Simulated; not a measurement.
# I4Cu2Hg, LDA: a self-consistent calculation at fixed positions

Program: an electronic-structure code (development build), plane waves with its own PAW datasets. The cell is strained, with displaced atoms. It was generated, and needn't be a real material.

## Input

Lengths are in Å, energies in eV and positions fractional. Keys for the starting density, mixing and convergence are left out.

```yaml
crystal:
  lattice:
    - [-0.003644, 6.125209, 0.062101]
    - [6.101401, -0.003644, -0.048567]
    - [3.09768, 2.998381, -6.250423]
  atoms:
    - { symbol: I, position: [0.406039, 0.410804, 0.719521] }
    - { symbol: I, position: [0.637233, 0.120431, 0.232203] }
    - { symbol: I, position: [0.88613, 0.843775, 0.731517] }
    - { symbol: I, position: [0.161338, 0.627939, 0.191455] }
    - { symbol: Cu, position: [0.729216, 0.24196, 0.52206], spin: 1, spin_axis: [-0.67264, -0.03196, 0.73928] }
    - { symbol: Cu, position: [0.244479, 0.768794, 0.49414], spin: 1, spin_axis: [-0.09143, 0.60831, 0.78842] }
    - { symbol: Hg, position: [0.02955, 0.991812, 0.021592] }
kpoints:
  mp_grid: { grid: [3, 4, 3], shift: [0.0, 0.0, 0.5] }
magnetization:
  noncollinear: true
  spin_orbit: false
scf:
  occupations: { method: methfessel_paxton, width: 0.0323 }
hamiltonian:
  pseudopotentials: { kind: paw }
  xc: lda
basis:
  ecutwfc: 420
```

## Result

- Free energy: -56057.2283 eV per cell, -8008.1755 eV per atom (its zero depends on the PAW datasets)
- Energy extrapolated to zero smearing: -56057.2283 eV per cell
- Valence electrons: 126
- k-points at the start of the run: 19
- Spin: spinor wavefunctions, with every site's spin moment under 0.01 μB

Electrons near each atom are the smooth valence density's integral over a sphere (radii in Å: I 1.40, Cu 1.40, Hg 1.40). The spheres may overlap, only waves up to 11 Å⁻¹ are summed, and the values aren't ionic charges.

| Atom | Electrons |
|---|---|
| I 1 | 15.14 |
| I 2 | 15.12 |
| I 3 | 15.13 |
| I 4 | 15.23 |
| Cu 5 | 18.31 |
| Cu 6 | 18.46 |
| Hg 7 | 18.78 |

Long-wave Fourier components of the smooth valence density, as the integral over the cell of the density times exp(-iG·r), in electrons:

| h k l | d, Å | Re | Im |
|---|---|---|---|
| 0 0 1 | 6.256 | -15.3 | 0.17 |
| 1 0 0 | 5.545 | 12.3 | -3.11 |
| 0 1 1 | 5.518 | 11.6 | -3.83 |
| 1 0 1 | 5.457 | 15.4 | -6.86 |
| 0 1 0 | 5.450 | 16.2 | 5.55 |
| 1 -1 0 | 4.324 | -17.7 | -6.52 |
| 1 1 1 | 4.320 | -17.3 | -1.90 |
| 1 -1 -1 | 3.600 | 29.9 | -39.5 |
| 1 1 0 | 3.560 | 51.5 | 44.2 |
| 1 1 2 | 3.550 | 55.0 | -50.9 |
| 1 -1 1 | 3.516 | 41.1 | 42.0 |
| 1 0 -1 | 3.480 | 21.6 | -3.27 |
| 0 1 2 | 3.468 | 14.9 | 0.85 |
| 0 1 -1 | 3.418 | 10.8 | 8.52 |

This state isn't known to be the ground state.
